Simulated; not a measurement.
# O4Yb2H2, r2SCAN: a self-consistent calculation at fixed positions

Program: an electronic-structure code (development build), plane waves with its own PAW datasets. The cell is strained, with displaced atoms. It was generated, and needn't be a real material.

## Input

Lengths are in Å, energies in eV and positions fractional. Keys for the starting density, mixing and convergence are left out.

```yaml
crystal:
  lattice:
    - [6.043321, -0.070929, -0.117233]
    - [-0.043258, 3.464109, 0.029347]
    - [-1.533457, 0.050089, 4.275929]
  atoms:
    - { symbol: O, position: [0.545122, 0.768846, 0.762505] }
    - { symbol: O, position: [0.422417, 0.233736, 0.231326] }
    - { symbol: Yb, position: [0.18783, 0.761292, 0.321722] }
    - { symbol: Yb, position: [0.804921, 0.275931, 0.66188] }
    - { symbol: O, position: [0.064961, 0.74879, 0.784714] }
    - { symbol: O, position: [0.970496, 0.225794, 0.244779] }
    - { symbol: H, position: [0.582868, 0.735845, 0.000768] }
    - { symbol: H, position: [0.425626, 0.245694, 0.004289] }
kpoints:
  mp_grid: { grid: [3, 5, 4], shift: [0.5, 0.5, 0.5] }
magnetization:
  spin_polarized: true
scf:
  occupations: { method: gaussian, width: 0.1345 }
hamiltonian:
  pseudopotentials: { kind: paw }
  xc: r2scan
basis:
  ecutwfc: 500
```

## Result

- Free energy: -29927.1786 eV per cell, -3740.8973 eV per atom (its zero depends on the PAW datasets)
- Energy extrapolated to zero smearing: -29927.1751 eV per cell
- Valence electrons: 74
- k-points at the start of the run: 30
- Spin: collinear
- Total spin moment of the cell: about 2.0 μB

Electrons near each atom are the smooth valence density's integral over a sphere (radii in Å: O 0.95, Yb 1.40, H 0.66). The spheres may overlap, only waves up to 11 Å⁻¹ are summed, and the values aren't ionic charges. The spin moments are the program's own, from other spheres that don't overlap.

| Atom | Electrons | Spin moment, μB |
|---|---|---|
| O 1 | 5.82 | 0.01 |
| O 2 | 5.83 | 0.01 |
| Yb 3 | 22.15 | 0.94 |
| Yb 4 | 21.89 | 0.88 |
| O 5 | 5.71 | 0.07 |
| O 6 | 5.76 | 0.05 |
| H 7 | 0.91 | 0.00 |
| H 8 | 0.88 | 0.00 |

Long-wave Fourier components of the smooth valence density, as the integral over the cell of the density times exp(-iG·r), in electrons:

| h k l | d, Å | Re | Im |
|---|---|---|---|
| 1 0 0 | 5.648 | 14.1 | -1.96 |
| 0 0 1 | 4.245 | -14.7 | -1.06 |
| 1 0 -1 | 4.182 | 24.6 | -0.41 |
| 0 1 0 | 3.463 | 0.17 | 0.23 |
| 1 -1 0 | 2.975 | -29.6 | -3.65 |
| 1 0 1 | 2.930 | -33.2 | -3.58 |
| 1 1 0 | 2.930 | 27.9 | -3.24 |
| 2 0 -1 | 2.868 | 21.0 | -0.65 |
| 2 0 0 | 2.824 | -9.45 | -1.43 |
| 1 -1 -1 | 2.705 | 22.7 | 3.51 |
| 0 1 1 | 2.704 | 10.6 | -1.78 |
| 0 1 -1 | 2.663 | -8.68 | 5.57 |
| 1 1 -1 | 2.631 | -23.6 | 3.37 |
| 1 0 -2 | 2.270 | -26.8 | 2.00 |

This state isn't known to be the ground state.
